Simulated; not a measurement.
# Dy2Ga4, PBE: a self-consistent calculation at fixed positions

Program: an electronic-structure code (development build), plane waves with its own PAW datasets. The cell is a known structure type with other elements put in, then strained and with its atoms displaced. It was generated, and needn't be a real material.

## Input

Lengths are in Å, energies in eV and positions fractional. Keys for the starting density, mixing and convergence are left out.

```yaml
crystal:
  lattice:
    - [2.459365, 4.103592, 0.026315]
    - [-2.146946, 3.923217, -0.037759]
    - [0.103562, -0.010679, 7.282136]
  atoms:
    - { symbol: Dy, position: [0.005141, 0.011601, 0.245445] }
    - { symbol: Dy, position: [0.993393, 0.990536, 0.750907] }
    - { symbol: Ga, position: [0.331763, 0.324658, 0.048275] }
    - { symbol: Ga, position: [0.665134, 0.664958, 0.540218] }
    - { symbol: Ga, position: [0.321659, 0.3268, 0.457978] }
    - { symbol: Ga, position: [0.672989, 0.659077, 0.96052] }
kpoints:
  mp_grid: { grid: [4, 5, 3], shift: [0.5, 0.0, 0.0] }
magnetization:
  spin_polarized: false
scf:
  occupations: { method: fermi_dirac }
  lower_state_search: "off"
hamiltonian:
  pseudopotentials: { kind: paw }
  xc: pbe
basis:
  ecutwfc: 420
```

## Result

- Free energy: -36339.2544 eV per cell, -6056.5424 eV per atom (its zero depends on the PAW datasets)
- Energy extrapolated to zero smearing: -36338.4659 eV per cell
- Valence electrons: 92
- k-points at the start of the run: 30
- Spin: not polarised

Electrons near each atom are the smooth valence density's integral over a sphere (radii in Å: Dy 1.40, Ga 1.40). The spheres may overlap, only waves up to 11 Å⁻¹ are summed, and the values aren't ionic charges.

| Atom | Electrons |
|---|---|
| Dy 1 | 17.88 |
| Dy 2 | 17.86 |
| Ga 3 | 11.99 |
| Ga 4 | 11.97 |
| Ga 5 | 11.97 |
| Ga 6 | 11.97 |

Long-wave Fourier components of the smooth valence density, as its integral over the cell times exp(-iG·r), in electrons:

| h k l | d, Å | Re | Im |
|---|---|---|---|
| 0 0 1 | 7.280 | 0.51 | -0.77 |
| 1 0 0 | 4.127 | 10.4 | -0.12 |
| 1 1 0 | 4.004 | 7.72 | -1.23 |
| 0 1 0 | 3.857 | 9.24 | -0.98 |
| 0 0 2 | 3.640 | 5.86 | -1.41 |
| 1 0 1 | 3.626 | -10.0 | 0.80 |
| 1 0 -1 | 3.555 | 10.7 | 0.43 |
| 1 1 -1 | 3.515 | -5.11 | -0.60 |
| 1 1 1 | 3.502 | 6.74 | 0.99 |
| 0 1 -1 | 3.446 | 11.2 | -0.14 |
| 0 1 1 | 3.372 | -10.4 | -0.19 |
| 1 0 2 | 2.762 | -38.4 | 0.42 |
| 1 1 -2 | 2.700 | -39.2 | -0.86 |
| 1 0 -2 | 2.699 | -36.8 | 0.02 |

This state isn't known to be the ground state.
